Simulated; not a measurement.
# Cu3S8Y4, a composed functional: a self-consistent calculation at fixed positions

Program: an electronic-structure code (development build), plane waves with its own PAW datasets. The cell is a crystal's, with a point defect. It was generated, and needn't be a real material.

## Input

Lengths are in Å, energies in eV and positions fractional. Keys for the starting density, mixing and convergence are left out.

```yaml
crystal:
  lattice:
    - [13.049868, -0.014611, 0.076582]
    - [-0.004324, 3.857969, 0.024466]
    - [0.035811, 0.038659, 6.085009]
  atoms:
    - { symbol: Cu, position: [0.442809, 0.229902, 0.387807], spin: 1.0 }
    - { symbol: Cu, position: [0.060343, 0.789467, 0.862273], spin: 1.0 }
    - { symbol: Cu, position: [0.549786, 0.737546, 0.610435], spin: 1.0 }
    - { symbol: S, position: [0.470154, 0.271238, 0.802799] }
    - { symbol: S, position: [0.01788, 0.834389, 0.253918] }
    - { symbol: S, position: [0.963423, 0.247781, 0.756887] }
    - { symbol: S, position: [0.546875, 0.771435, 0.22851] }
    - { symbol: "Y", position: [0.142269, 0.262856, 0.494758] }
    - { symbol: "Y", position: [0.385931, 0.746919, 0.017671] }
    - { symbol: "Y", position: [0.648386, 0.241945, 0.010553] }
    - { symbol: "Y", position: [0.860402, 0.782345, 0.495225] }
    - { symbol: S, position: [0.303322, 0.226672, 0.225526] }
    - { symbol: S, position: [0.206908, 0.727048, 0.734702] }
    - { symbol: S, position: [0.797026, 0.2443, 0.254655] }
    - { symbol: S, position: [0.702574, 0.762378, 0.776419] }
kpoints:
  mp_grid: { grid: [2, 5, 3], shift: [0.5, 0.5, 0.0] }
magnetization:
  spin_polarized: true
scf:
  occupations: { method: fermi_dirac }
hamiltonian:
  pseudopotentials: { kind: paw }
  xc:
    exchange: { pbe: { weight: 1.0, kappa: 0.592, mu: 0.1136 } }
    correlation: pbe
total_charge: -1
basis:
  ecutwfc: 420
```

## Result

- Free energy: -41898.1950 eV per cell, -2793.2130 eV per atom (its zero depends on the PAW datasets)
- Energy extrapolated to zero smearing: -41898.1928 eV per cell
- Valence electrons: 150
- k-points at the start of the run: 15
- Spin: collinear, with every site's spin moment under 0.01 μB

Electrons near each atom are the smooth valence density's integral over a sphere (radii in Å: Cu 1.40, S 1.32, Y 1.40). The spheres may overlap, only waves up to 11 Å⁻¹ are summed, and the values aren't ionic charges.

| Atom | Electrons |
|---|---|
| Cu 1 | 18.78 |
| Cu 2 | 18.90 |
| Cu 3 | 18.73 |
| S 4 | 5.57 |
| S 5 | 5.38 |
| S 6 | 5.41 |
| S 7 | 5.59 |
| Y 8 | 9.00 |
| Y 9 | 9.23 |
| Y 10 | 9.23 |
| Y 11 | 9.06 |
| S 12 | 5.69 |
| S 13 | 5.65 |
| S 14 | 5.52 |
| S 15 | 5.61 |

Long-wave Fourier components of the smooth valence density, as its integral over the cell times exp(-iG·r), in electrons:

| h k l | d, Å | Re | Im |
|---|---|---|---|
| 1 0 0 | 13.049 | -18.8 | -5.00 |
| 2 0 0 | 6.525 | 37.4 | -9.88 |
| 0 0 1 | 6.084 | -12.2 | 10.8 |
| 1 0 1 | 5.539 | 9.02 | 11.0 |
| 1 0 -1 | 5.490 | 12.6 | -14.9 |
| 2 0 1 | 4.476 | 16.3 | 1.77 |
| 2 0 -1 | 4.424 | -34.3 | -17.0 |
| 3 0 0 | 4.350 | -11.0 | -17.5 |
| 0 1 0 | 3.858 | 8.14 | 14.9 |
| 1 -1 0 | 3.702 | 10.3 | -12.9 |
| 1 1 0 | 3.697 | -0.61 | 12.2 |
| 3 0 1 | 3.558 | 30.7 | -9.93 |
| 3 0 -1 | 3.519 | 43.1 | -14.2 |
| 2 -1 0 | 3.324 | -13.8 | -13.4 |

This state isn't known to be the ground state.
